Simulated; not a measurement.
# K2NaF5Mo, ωPBEh: a self-consistent calculation at fixed positions

Program: an electronic-structure code (development build), plane waves with its own PAW datasets. The cell is a crystal's, with a point defect. It was generated, and needn't be a real material.

## Input

Lengths are in Å, energies in eV and positions fractional. Keys for the starting density, mixing and convergence are left out.

```yaml
crystal:
  lattice:
    - [-0.155432, 4.290649, 4.417756]
    - [4.215422, -0.156097, 4.418421]
    - [4.029332, 4.105224, 0.029993]
  atoms:
    - { symbol: K, position: [0.276486, 0.249972, 0.225215] }
    - { symbol: K, position: [0.746402, 0.725934, 0.756739] }
    - { symbol: Na, position: [0.491918, 0.480295, 0.494666] }
    - { symbol: F, position: [0.744772, 0.232147, 0.262075] }
    - { symbol: F, position: [0.24238, 0.765384, 0.240798] }
    - { symbol: F, position: [0.240973, 0.767453, 0.769352] }
    - { symbol: F, position: [0.769336, 0.208976, 0.758564] }
    - { symbol: F, position: [0.767847, 0.779828, 0.226098] }
    - { symbol: Mo, position: [0.975409, 0.00358, 0.035964] }
kpoints:
  mp_grid: { grid: [2, 2, 2], shift: [0, 0, 0] }
magnetization:
  spin_polarized: false
scf:
  occupations: { method: fermi_dirac }
hamiltonian:
  pseudopotentials: { kind: paw }
  xc: wpbeh
total_charge: 2
basis:
  ecutwfc: 420
```

## Result

The hybrid ran on the mesh above. Its free energy and density were then corrected to a 4×4×4 mesh, by adding the change that a PBE run showed between the two meshes.

- Free energy: -13581.6598 eV per cell, -1509.0733 eV per atom (its zero depends on the PAW datasets)
- Valence electrons: 74
- k-points at the start of the run: 8
- Spin: not polarised

Electrons near each atom are the smooth valence density's integral over a sphere (radii in Å: K 1.40, Na 1.40, F 0.96, Mo 1.40). The spheres may overlap, only waves up to 11 Å⁻¹ are summed, and the values aren't ionic charges.

| Atom | Electrons |
|---|---|
| K 1 | 7.76 |
| K 2 | 7.77 |
| Na 3 | 8.41 |
| F 4 | 6.74 |
| F 5 | 6.70 |
| F 6 | 6.67 |
| F 7 | 6.69 |
| F 8 | 6.71 |
| Mo 9 | 12.51 |

Long-wave Fourier components of the smooth valence density, as its integral over the cell times exp(-iG·r), in electrons:

| h k l | d, Å | Re | Im |
|---|---|---|---|
| 0 1 0 | 5.089 | 6.80 | 5.54 |
| 1 0 0 | 5.087 | 3.37 | 7.86 |
| 1 1 1 | 4.837 | 5.76 | 4.06 |
| 0 0 1 | 4.793 | 5.59 | -8.89 |
| 1 1 0 | 4.403 | 23.6 | 5.58 |
| 1 0 1 | 4.265 | 10.3 | 0.15 |
| 0 1 1 | 4.190 | 10.2 | -0.86 |
| 1 -1 0 | 3.117 | 8.44 | 0.56 |
| 2 1 1 | 3.075 | 18.9 | 3.38 |
| 0 1 -1 | 3.053 | 19.2 | 4.47 |
| 1 2 1 | 3.047 | 18.8 | 6.48 |
| 1 0 -1 | 3.024 | 18.5 | 1.11 |
| 1 1 2 | 2.876 | 6.68 | 1.62 |
| 1 2 0 | 2.656 | 5.02 | -5.13 |

This state isn't known to be the ground state.
